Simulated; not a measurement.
# Mn2Ti2O6, BLYP: a self-consistent calculation at fixed positions

Program: an electronic-structure code (development build), plane waves with its own PAW datasets. The cell matches entry 9007384 of the Crystallography Open Database, at 0.989 times its volume per atom.

## Input

Lengths are in Å, energies in eV and positions fractional. Keys for the starting density, mixing and convergence are left out.

```yaml
crystal:
  lattice:
    - [2.56007011, 1.47806111, 4.74479347]
    - [-2.56007011, 1.47806111, 4.74479347]
    - [0.0, -2.95611225, 4.74479347]
  atoms:
    - { symbol: Mn, position: [0.3602, 0.3602, 0.3602] }
    - { symbol: Mn, position: [0.6398, 0.6398, 0.6398] }
    - { symbol: Ti, position: [0.1478, 0.1478, 0.1478] }
    - { symbol: Ti, position: [0.8522, 0.8522, 0.8522] }
    - { symbol: O, position: [0.5626, 0.9518, 0.2134] }
    - { symbol: O, position: [0.2134, 0.5626, 0.9518] }
    - { symbol: O, position: [0.9518, 0.2134, 0.5626] }
    - { symbol: O, position: [0.4374, 0.0482, 0.7866] }
    - { symbol: O, position: [0.7866, 0.4374, 0.0482] }
    - { symbol: O, position: [0.0482, 0.7866, 0.4374] }
kpoints:
  mp_grid: { grid: [4, 4, 4], shift: [0.0, 0.0, 0.0] }
magnetization:
  spin_polarized: false
scf:
  occupations: { method: fermi_dirac }
  lower_state_search: "off"
hamiltonian:
  pseudopotentials: { kind: paw }
  xc: blyp
basis:
  ecutwfc: 420
```

## Result

- Free energy: -16246.3173 eV per cell, -1624.6317 eV per atom (its zero depends on the PAW datasets)
- Energy extrapolated to zero smearing: -16246.1061 eV per cell
- Valence electrons: 90
- k-points at the start of the run: 14
- Spin: not polarised

Electrons near each atom are the smooth valence density's integral over a sphere (radii in Å: Mn 1.40, Ti 1.40, O 0.95). The spheres may overlap, only waves up to 11 Å⁻¹ are summed, and the values aren't ionic charges.

| Atom | Electrons |
|---|---|
| Mn 1 | 14.29 |
| Mn 2 | 14.29 |
| Ti 3 | 12.15 |
| Ti 4 | 12.15 |
| O 5 | 5.74 |
| O 6 | 5.74 |
| O 7 | 5.74 |
| O 8 | 5.74 |
| O 9 | 5.74 |
| O 10 | 5.74 |

Long-wave Fourier components of the smooth valence density, as its integral over the cell times exp(-iG·r), in electrons:

| h k l | d, Å | Re | Im |
|---|---|---|---|
| 1 1 1 | 4.745 | -0.04 | 0.00 |
| 0 0 1 | 4.234 | -2.13 | 0.00 |
| 0 1 0 | 4.234 | -2.13 | 0.00 |
| 1 0 0 | 4.234 | -2.13 | 0.00 |
| 1 0 1 | 3.764 | -12.2 | 0.00 |
| 1 1 0 | 3.764 | -12.2 | 0.00 |
| 0 1 1 | 3.764 | -12.2 | 0.00 |
| 2 1 1 | 2.775 | -27.6 | 0.00 |
| 1 1 2 | 2.775 | -27.6 | 0.00 |
| 1 2 1 | 2.775 | -27.6 | 0.00 |
| 0 1 -1 | 2.560 | 19.9 | 0.00 |
| 1 0 -1 | 2.560 | 19.9 | 0.00 |
| 1 -1 0 | 2.560 | 19.9 | 0.00 |
| 2 1 2 | 2.396 | 3.52 | 0.00 |

This state isn't known to be the ground state.
